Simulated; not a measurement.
# Te2Ag2Ni2, r2SCAN +U: a self-consistent calculation at fixed positions

Program: an electronic-structure code (development build), plane waves with its own PAW datasets. The cell is a known structure type with other elements put in, at an estimated volume. It was generated, and needn't be a real material.

## Input

Lengths are in Å, energies in eV and positions fractional. Keys for the starting density, mixing and convergence are left out.

```yaml
crystal:
  lattice:
    - [2.14022849, 3.51081799, 0.0]
    - [2.14022849, -3.51081799, 0.0]
    - [0.0, 0.0, -8.42385452]
  atoms:
    - { symbol: Te, position: [0.8, 0.2, 0.75] }
    - { symbol: Te, position: [0.2, 0.8, 0.25] }
    - { symbol: Ag, position: [0.0, 0.0, 0.0] }
    - { symbol: Ag, position: [0.0, 0.0, 0.5] }
    - { symbol: Ni, position: [0.46, 0.54, 0.75] }
    - { symbol: Ni, position: [0.54, 0.46, 0.25] }
kpoints:
  mp_grid: { grid: [5, 5, 2], shift: [0.5, 0.5, 0.0] }
magnetization:
  spin_polarized: false
scf:
  occupations: { method: gaussian, width: 0.2936 }
  lower_state_search: "off"
hamiltonian:
  pseudopotentials: { kind: paw }
  xc: r2scan
  hubbard:
    projectors: all-electron-ortho-atomic
    sites: [{ species: Ni, l: d, u: 4.06, j: 0.94 }]
basis:
  ecutwfc: 500
```

## Result

- Free energy: -40884.1457 eV per cell, -6814.0243 eV per atom (its zero depends on the PAW datasets)
- Energy extrapolated to zero smearing: -40884.0611 eV per cell
- Valence electrons: 106
- k-points at the start of the run: 18
- Spin: not polarised

Electrons near each atom are the smooth valence density's integral over a sphere (radii in Å: Te 1.40, Ag 1.40, Ni 1.38). The spheres may overlap, only waves up to 11 Å⁻¹ are summed, and the values aren't ionic charges.

| Atom | Electrons |
|---|---|
| Te 1 | 14.43 |
| Te 2 | 14.43 |
| Ag 3 | 18.16 |
| Ag 4 | 18.16 |
| Ni 5 | 17.88 |
| Ni 6 | 17.88 |

Eigenvalues of the Hubbard occupation matrices (for one spin):

- Ni 5 3d: 0.86 0.88 0.92 0.94 0.96
- Ni 6 3d: 0.86 0.88 0.92 0.94 0.96

Long-wave Fourier components of the smooth valence density, as its integral over the cell times exp(-iG·r), in electrons:

| h k l | d, Å | Re | Im |
|---|---|---|---|
| 0 0 2 | 4.212 | -24.3 | 0.00 |
| 0 1 0 | 3.655 | 6.44 | 0.00 |
| 1 0 0 | 3.655 | 6.44 | 0.00 |
| 1 -1 0 | 3.511 | 36.5 | 0.00 |
| 0 1 1 | 3.353 | 12.3 | 0.00 |
| 0 1 -1 | 3.353 | -12.3 | 0.00 |
| 1 0 1 | 3.353 | -12.3 | 0.00 |
| 1 0 -1 | 3.353 | 12.3 | 0.00 |
| 1 -1 1 | 3.241 | -25.4 | 0.00 |
| 1 -1 -1 | 3.241 | 25.4 | 0.00 |
| 0 1 2 | 2.760 | 43.8 | 0.00 |
| 0 1 -2 | 2.760 | 43.8 | 0.00 |
| 1 0 2 | 2.760 | 43.8 | 0.00 |
| 1 0 -2 | 2.760 | 43.8 | 0.00 |

This state isn't known to be the ground state.
